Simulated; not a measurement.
# Ba2CoO6W, PBE: a self-consistent calculation at fixed positions

Program: an electronic-structure code (development build), plane waves with its own PAW datasets. The cell is strained, with displaced atoms. It was generated, and needn't be a real material.

## Input

Lengths are in Å, energies in eV and positions fractional. Keys for the starting density, mixing and convergence are left out.

```yaml
crystal:
  lattice:
    - [0.035992, 4.211044, 4.262355]
    - [4.17126, 0.059268, 4.239078]
    - [4.184391, 4.200899, 0.046137]
  atoms:
    - { symbol: Ba, position: [0.268085, 0.240869, 0.247669] }
    - { symbol: Ba, position: [0.709609, 0.755123, 0.789097] }
    - { symbol: Co, position: [0.008737, 0.031589, 0.022467] }
    - { symbol: O, position: [0.723554, 0.234583, 0.314862] }
    - { symbol: O, position: [0.235131, 0.761291, 0.249253] }
    - { symbol: O, position: [0.256211, 0.719602, 0.789722] }
    - { symbol: O, position: [0.719856, 0.267572, 0.746993] }
    - { symbol: O, position: [0.299453, 0.230712, 0.73046] }
    - { symbol: O, position: [0.708286, 0.770167, 0.264627] }
    - { symbol: W, position: [0.50228, 0.533308, 0.478492] }
kpoints:
  mp_grid: { grid: [4, 4, 4], shift: [0.0, 0.5, 0.0] }
magnetization:
  spin_polarized: false
scf:
  occupations: { method: fermi_dirac }
  lower_state_search: "off"
hamiltonian:
  pseudopotentials: { kind: paw }
  xc: pbe
basis:
  ecutwfc: 420
```

## Result

- Free energy: -30819.8974 eV per cell, -3081.9897 eV per atom (its zero depends on the PAW datasets)
- Energy extrapolated to zero smearing: -30819.8012 eV per cell
- Valence electrons: 87
- k-points at the start of the run: 32
- Spin: not polarised

Electrons near each atom are the smooth valence density's integral over a sphere (radii in Å: Ba 1.40, Co 1.39, O 0.95, W 1.40). The spheres may overlap, only waves up to 11 Å⁻¹ are summed, and the values aren't ionic charges.

| Atom | Electrons |
|---|---|
| Ba 1 | 7.37 |
| Ba 2 | 7.38 |
| Co 3 | 16.46 |
| O 4 | 5.66 |
| O 5 | 5.65 |
| O 6 | 5.58 |
| O 7 | 5.60 |
| O 8 | 5.61 |
| O 9 | 5.69 |
| W 10 | 12.79 |

Long-wave Fourier components of the smooth valence density, as its integral over the cell times exp(-iG·r), in electrons:

| h k l | d, Å | Re | Im |
|---|---|---|---|
| 1 1 1 | 4.890 | 2.19 | -4.75 |
| 1 0 0 | 4.834 | -2.58 | -0.97 |
| 0 0 1 | 4.819 | 3.99 | -3.20 |
| 0 1 0 | 4.798 | 5.59 | -0.91 |
| 1 1 0 | 4.227 | 22.6 | -3.64 |
| 1 0 1 | 4.176 | 22.4 | -5.59 |
| 0 1 1 | 4.160 | 22.5 | -3.10 |
| 2 1 1 | 2.995 | 16.7 | -7.99 |
| 1 2 1 | 2.973 | 14.8 | -9.52 |
| 1 1 2 | 2.964 | 16.2 | -3.78 |
| 1 0 -1 | 2.957 | 18.0 | -0.70 |
| 0 1 -1 | 2.946 | 15.6 | 2.89 |
| 1 -1 0 | 2.930 | 16.2 | 1.96 |
| 2 2 1 | 2.561 | 4.26 | -5.19 |

This state isn't known to be the ground state.
